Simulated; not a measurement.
# Mn3HNa2, r2SCAN: a self-consistent calculation at fixed positions

Program: an electronic-structure code (development build), plane waves with its own PAW datasets. The cell is a crystal's, with a point defect. It was generated, and needn't be a real material.

## Input

Lengths are in Å, energies in eV and positions fractional. Keys for the starting density, mixing and convergence are left out.

```yaml
crystal:
  lattice:
    - [0.002336, 3.47125, 3.477972]
    - [3.413483, 0.022893, 3.457414]
    - [3.43861, 3.47582, -0.002234]
  atoms:
    - { symbol: Mn, position: [0.623317, 0.651771, 0.638436] }
    - { symbol: Mn, position: [0.101859, 0.616838, 0.635082] }
    - { symbol: H, position: [0.625321, 0.638608, 0.136204] }
    - { symbol: Mn, position: [0.625544, 0.092692, 0.64545] }
    - { symbol: Na, position: [0.992844, 0.007322, 0.998161] }
    - { symbol: Na, position: [0.264562, 0.250282, 0.260062] }
kpoints:
  mp_grid: { grid: [5, 5, 5], shift: [0.0, 0.0, 0.5] }
magnetization:
  spin_polarized: false
scf:
  occupations: { method: methfessel_paxton, width: 0.0147 }
  lower_state_search: "off"
hamiltonian:
  pseudopotentials: { kind: paw }
  xc: r2scan
total_charge: -2
basis:
  ecutwfc: 500
```

## Result

- Free energy: -14676.1266 eV per cell, -2446.0211 eV per atom (its zero depends on the PAW datasets)
- Energy extrapolated to zero smearing: -14676.1266 eV per cell
- Valence electrons: 66
- k-points at the start of the run: 63
- Spin: not polarised

Electrons near each atom are the smooth valence density's integral over a sphere (radii in Å: Mn 1.40, H 0.66, Na 1.40). The spheres may overlap, only waves up to 11 Å⁻¹ are summed, and the values aren't ionic charges.

| Atom | Electrons |
|---|---|
| Mn 1 | 15.07 |
| Mn 2 | 14.98 |
| H 3 | 0.53 |
| Mn 4 | 15.06 |
| Na 5 | 8.79 |
| Na 6 | 8.77 |

Long-wave Fourier components of the smooth valence density, as its integral over the cell times exp(-iG·r), in electrons:

| h k l | d, Å | Re | Im |
|---|---|---|---|
| 0 0 1 | 3.998 | -15.8 | 20.1 |
| 1 1 1 | 3.994 | 3.04 | -5.63 |
| 1 0 0 | 3.991 | -1.28 | 3.35 |
| 0 1 0 | 3.959 | 1.02 | 4.19 |
| 1 1 0 | 3.469 | -6.35 | 11.0 |
| 1 0 1 | 3.462 | -3.16 | -9.09 |
| 0 1 1 | 3.425 | -3.72 | -10.1 |
| 2 1 1 | 2.457 | 4.00 | -0.96 |
| 1 0 -1 | 2.445 | 20.5 | 0.07 |
| 1 1 2 | 2.445 | 20.7 | 2.00 |
| 0 1 -1 | 2.444 | 20.8 | -2.66 |
| 1 2 1 | 2.429 | 4.47 | 1.51 |
| 1 -1 0 | 2.425 | 3.68 | 2.63 |
| 2 1 0 | 2.094 | 12.1 | 11.1 |

This state isn't known to be the ground state.
